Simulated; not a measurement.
# S4Cl4Nb2, r2SCAN: a self-consistent calculation at fixed positions

Program: an electronic-structure code (development build), plane waves with its own PAW datasets. The cell is strained, with displaced atoms. It was generated, and needn't be a real material.

## Input

Lengths are in Å, energies in eV and positions fractional. Keys for the starting density, mixing and convergence are left out.

```yaml
crystal:
  lattice:
    - [-0.798526, 0.003716, 6.227127]
    - [-0.410683, -5.810384, 3.108881]
    - [6.271289, 0.01481, 3.116372]
  atoms:
    - { symbol: S, position: [0.893333, 0.952955, 0.335458] }
    - { symbol: S, position: [0.141097, 0.990056, 0.67516] }
    - { symbol: Cl, position: [0.419324, 0.59221, 0.262333] }
    - { symbol: Cl, position: [0.966073, 0.580093, 0.749877] }
    - { symbol: Cl, position: [0.573498, 0.41188, 0.777853] }
    - { symbol: Cl, position: [0.042867, 0.404071, 0.255234] }
    - { symbol: Nb, position: [0.135805, 0.756422, 0.012058] }
    - { symbol: Nb, position: [0.881934, 0.26418, 0.99619] }
    - { symbol: S, position: [0.64674, 0.982648, 0.165812] }
    - { symbol: S, position: [0.34584, 0.989695, 0.843759] }
kpoints:
  mp_grid: { grid: [4, 3, 3], shift: [0.0, 0.0, 0.5] }
magnetization:
  spin_polarized: false
scf:
  occupations: { method: fermi_dirac }
  lower_state_search: "off"
hamiltonian:
  pseudopotentials: { kind: paw }
  xc: r2scan
basis:
  ecutwfc: 500
```

## Result

- Free energy: -17094.6756 eV per cell, -1709.4676 eV per atom (its zero depends on the PAW datasets)
- Energy extrapolated to zero smearing: -17094.6752 eV per cell
- Valence electrons: 78
- k-points at the start of the run: 19
- Spin: not polarised

Electrons near each atom are the smooth valence density's integral over a sphere (radii in Å: S 1.32, Cl 1.28, Nb 1.40). The spheres may overlap, only waves up to 11 Å⁻¹ are summed, and the values aren't ionic charges.

| Atom | Electrons |
|---|---|
| S 1 | 5.30 |
| S 2 | 5.43 |
| Cl 3 | 6.18 |
| Cl 4 | 6.17 |
| Cl 5 | 6.21 |
| Cl 6 | 6.16 |
| Nb 7 | 11.16 |
| Nb 8 | 10.96 |
| S 9 | 5.24 |
| S 10 | 5.55 |

Long-wave Fourier components of the smooth valence density, as the integral over the cell of the density times exp(-iG·r), in electrons:

| h k l | d, Å | Re | Im |
|---|---|---|---|
| 0 0 1 | 6.617 | 22.7 | -0.67 |
| 0 1 0 | 5.812 | -1.60 | 2.14 |
| 1 1 0 | 5.284 | 14.6 | -1.99 |
| 1 0 0 | 5.283 | 16.2 | -2.11 |
| 1 0 1 | 4.887 | 10.3 | -0.71 |
| 1 1 1 | 4.875 | 17.0 | -1.64 |
| 0 1 -1 | 4.376 | -1.90 | -0.71 |
| 0 1 1 | 4.358 | 1.96 | -1.07 |
| 1 1 -1 | 3.646 | 1.49 | -2.31 |
| 1 0 -1 | 3.640 | 4.44 | 0.25 |
| 0 0 2 | 3.308 | -6.80 | 1.90 |
| 1 0 2 | 3.268 | 8.06 | -1.22 |
| 1 1 2 | 3.261 | 11.1 | 0.15 |
| 1 2 0 | 3.244 | -11.6 | 2.40 |

This state isn't known to be the ground state.
